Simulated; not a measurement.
# CsCdBr3, PBE: a self-consistent calculation at fixed positions

Program: an electronic-structure code (development build), plane waves with its own PAW datasets. The cell is strained, with displaced atoms. It was generated, and needn't be a real material.

## Input

Lengths are in Å, energies in eV and positions fractional. Keys for the starting density, mixing and convergence are left out.

```yaml
crystal:
  lattice:
    - [5.536763, 0.010931, 0.026675]
    - [0.010931, 5.383342, -0.024285]
    - [0.026675, -0.024285, 5.449027]
  atoms:
    - { symbol: Cs, position: [0.978913, 0.004645, 0.013848] }
    - { symbol: Cd, position: [0.493305, 0.493196, 0.491886] }
    - { symbol: Br, position: [0.986182, 0.478797, 0.503778] }
    - { symbol: Br, position: [0.52139, 0.949636, 0.48696] }
    - { symbol: Br, position: [0.501177, 0.530454, 0.974689] }
kpoints:
  mp_grid: { grid: [3, 4, 4], shift: [0.5, 0.5, 0.0] }
magnetization:
  spin_polarized: false
scf:
  occupations: { method: fermi_dirac, width: 0.1126 }
hamiltonian:
  pseudopotentials: { kind: paw }
  xc: pbe
basis:
  ecutwfc: 420
```

## Result

- Free energy: -22280.5866 eV per cell, -4456.1173 eV per atom (its zero depends on the PAW datasets)
- Energy extrapolated to zero smearing: -22280.5865 eV per cell
- Valence electrons: 50
- k-points at the start of the run: 24
- Spin: not polarised

Electrons near each atom are the smooth valence density's integral over a sphere (radii in Å: Cs 1.40, Cd 1.40, Br 1.40). The spheres may overlap, only waves up to 11 Å⁻¹ are summed, and the values aren't ionic charges.

| Atom | Electrons |
|---|---|
| Cs 1 | 6.68 |
| Cd 2 | 18.68 |
| Br 3 | 6.11 |
| Br 4 | 6.17 |
| Br 5 | 6.12 |

Long-wave Fourier components of the smooth valence density, as its integral over the cell times exp(-iG·r), in electrons:

| h k l | d, Å | Re | Im |
|---|---|---|---|
| 1 0 0 | 5.537 | -16.6 | 1.35 |
| 0 0 1 | 5.449 | -16.6 | -0.87 |
| 0 1 0 | 5.383 | -16.6 | 1.09 |
| 1 0 1 | 3.902 | 15.7 | 0.51 |
| 1 1 0 | 3.867 | 15.7 | -0.74 |
| 1 0 -1 | 3.865 | 15.5 | 0.19 |
| 1 -1 0 | 3.852 | 15.9 | 3.49 |
| 0 1 -1 | 3.847 | 15.9 | 1.23 |
| 0 1 1 | 3.812 | 15.7 | -0.12 |
| 1 -1 1 | 3.165 | -1.46 | -0.76 |
| 1 1 1 | 3.154 | -1.16 | -0.47 |
| 1 1 -1 | 3.153 | -1.47 | 0.14 |
| 1 -1 -1 | 3.126 | -1.76 | -0.09 |
| 2 0 0 | 2.768 | 22.2 | 1.47 |

This state isn't known to be the ground state.
